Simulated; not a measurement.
# Ag2YIn, a composed functional: a self-consistent calculation at fixed positions

Program: an electronic-structure code (development build), plane waves with its own PAW datasets. The cell is a slab in vacuum. It was generated, and needn't be a real material.

## Input

Lengths are in Å, energies in eV and positions fractional. Keys for the starting density, mixing and convergence are left out.

```yaml
crystal:
  lattice:
    - [4.796916, 0.0, 0.0]
    - [-2.397566, 10.454897, 0.0]
    - [0.0, 0.0, 14.381674]
  atoms:
    - { symbol: Ag, position: [0.369396, 0.376594, 0.037109] }
    - { symbol: Ag, position: [0.226993, 0.071813, 0.092635] }
    - { symbol: "Y", position: [0.953693, 0.545619, 0.020588] }
    - { symbol: In, position: [0.793252, 0.222559, 0.066308] }
kpoints:
  mp_grid: { grid: [4, 2, 1], shift: [0.5, 0.0, 0.0] }
magnetization:
  spin_polarized: false
scf:
  occupations: { method: gaussian, width: 0.0293 }
  lower_state_search: "off"
hamiltonian:
  pseudopotentials: { kind: paw }
  xc: { exchange: { rpbe: 0.68, pbe: 0.32 }, correlation: pbe }
basis:
  ecutwfc: 420
```

## Result

- Free energy: -24644.7800 eV per cell, -6161.1950 eV per atom (its zero depends on the PAW datasets)
- Energy extrapolated to zero smearing: -24644.7761 eV per cell
- Valence electrons: 62
- k-points at the start of the run: 4
- Spin: not polarised

Electrons near each atom are the smooth valence density's integral over a sphere (radii in Å: Ag 1.40, Y 1.40, In 1.40). The spheres may overlap, only waves up to 11 Å⁻¹ are summed, and the values aren't ionic charges.

| Atom | Electrons |
|---|---|
| Ag 1 | 18.02 |
| Ag 2 | 17.90 |
| Y 3 | 8.71 |
| In 4 | 11.34 |

Long-wave Fourier components of the smooth valence density, as the integral over the cell of the density times exp(-iG·r), in electrons:

| h k l | d, Å | Re | Im |
|---|---|---|---|
| 0 0 1 | 14.382 | 55.6 | -21.0 |
| 0 1 0 | 10.455 | -4.05 | -30.3 |
| 0 1 1 | 8.457 | -17.9 | -32.5 |
| 0 1 -1 | 8.457 | 5.39 | -21.5 |
| 0 0 2 | 7.191 | 39.4 | -35.0 |
| 0 1 2 | 5.925 | -31.1 | -26.3 |
| 0 1 -2 | 5.925 | 8.01 | -10.8 |
| 0 2 0 | 5.227 | 7.49 | -3.98 |
| 0 2 1 | 4.913 | 1.31 | -4.51 |
| 0 2 -1 | 4.913 | 11.6 | 0.69 |
| 0 0 3 | 4.794 | 20.0 | -38.7 |
| 1 0 0 | 4.676 | 1.12 | -15.6 |
| 1 -1 0 | 4.675 | 9.57 | -12.1 |
| 1 0 1 | 4.447 | -6.32 | -14.0 |

This state isn't known to be the ground state.
